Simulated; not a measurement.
# Mg4O4H4F4, a composed functional: a self-consistent calculation at fixed positions

Program: an electronic-structure code (development build), plane waves with its own PAW datasets. The cell is a known structure type with other elements put in, at an estimated volume, with no exact symmetry. It was generated, and needn't be a real material.

## Input

Lengths are in Å, energies in eV and positions fractional. Keys for the starting density, mixing and convergence are left out.

```yaml
crystal:
  lattice:
    - [10.18086873, 0.10010946, 0.01836678]
    - [0.03036203, 3.11712586, 0.03212688]
    - [0.00847877, 0.04889645, 4.88597352]
  atoms:
    - { symbol: Mg, position: [0.130205, 0.75213, 0.517167] }
    - { symbol: Mg, position: [0.366289, 0.253317, 0.013449] }
    - { symbol: Mg, position: [0.638216, 0.743411, 0.991193] }
    - { symbol: Mg, position: [0.868095, 0.252569, 0.487328] }
    - { symbol: O, position: [0.453544, 0.742382, 0.776155] }
    - { symbol: O, position: [0.047964, 0.250997, 0.280513] }
    - { symbol: O, position: [0.94885, 0.749881, 0.720723] }
    - { symbol: O, position: [0.548954, 0.247333, 0.221567] }
    - { symbol: H, position: [0.92322, 0.751624, 0.90982] }
    - { symbol: H, position: [0.580803, 0.251085, 0.416176] }
    - { symbol: H, position: [0.423176, 0.748031, 0.585059] }
    - { symbol: H, position: [0.075402, 0.26216, 0.092708] }
    - { symbol: F, position: [0.206483, 0.236659, 0.755618] }
    - { symbol: F, position: [0.294845, 0.750878, 0.253081] }
    - { symbol: F, position: [0.698958, 0.25388, 0.759696] }
    - { symbol: F, position: [0.797441, 0.752063, 0.248764] }
kpoints:
  mp_grid: { grid: [2, 6, 4], shift: [0.5, 0.0, 0.0] }
magnetization:
  spin_polarized: false
scf:
  occupations: { method: gaussian, width: 0.0438 }
  lower_state_search: "off"
hamiltonian:
  pseudopotentials: { kind: paw }
  xc:
    exchange: { pbe: { weight: 1.0, kappa: 1.166, mu: 0.1179 } }
    correlation: lyp
basis:
  ecutwfc: 420
```

## Result

- Free energy: -13162.6082 eV per cell, -822.6630 eV per atom (its zero depends on the PAW datasets)
- Energy extrapolated to zero smearing: -13162.6082 eV per cell
- Valence electrons: 96
- k-points at the start of the run: 24
- Spin: not polarised

Electrons near each atom are the smooth valence density's integral over a sphere (radii in Å: Mg 1.40, O 0.95, H 0.66, F 0.96). The spheres may overlap, only waves up to 11 Å⁻¹ are summed, and the values aren't ionic charges.

| Atom | Electrons |
|---|---|
| Mg 1 | 9.44 |
| Mg 2 | 9.45 |
| Mg 3 | 9.55 |
| Mg 4 | 9.47 |
| O 5 | 5.86 |
| O 6 | 5.90 |
| O 7 | 5.90 |
| O 8 | 5.85 |
| H 9 | 1.07 |
| H 10 | 0.95 |
| H 11 | 1.00 |
| H 12 | 1.07 |
| F 13 | 6.73 |
| F 14 | 6.73 |
| F 15 | 6.74 |
| F 16 | 6.74 |

Long-wave Fourier components of the smooth valence density, as its integral over the cell times exp(-iG·r), in electrons:

| h k l | d, Å | Re | Im |
|---|---|---|---|
| 1 0 0 | 10.179 | 0.16 | 0.33 |
| 2 0 0 | 5.090 | -5.18 | -0.07 |
| 0 0 1 | 4.885 | 0.37 | 0.00 |
| 1 0 1 | 4.410 | -23.1 | 0.28 |
| 1 0 -1 | 4.399 | -23.5 | 0.59 |
| 2 0 1 | 3.530 | 1.71 | -0.27 |
| 2 0 -1 | 3.519 | -4.62 | -0.49 |
| 3 0 0 | 3.393 | 0.93 | 0.49 |
| 0 1 0 | 3.116 | -0.25 | 0.02 |
| 1 1 0 | 2.996 | 0.14 | -0.20 |
| 1 -1 0 | 2.964 | 0.95 | -1.18 |
| 3 0 1 | 2.791 | 20.2 | -0.45 |
| 3 0 -1 | 2.783 | 20.8 | -0.35 |
| 2 1 0 | 2.681 | 3.86 | -0.63 |

This state isn't known to be the ground state.
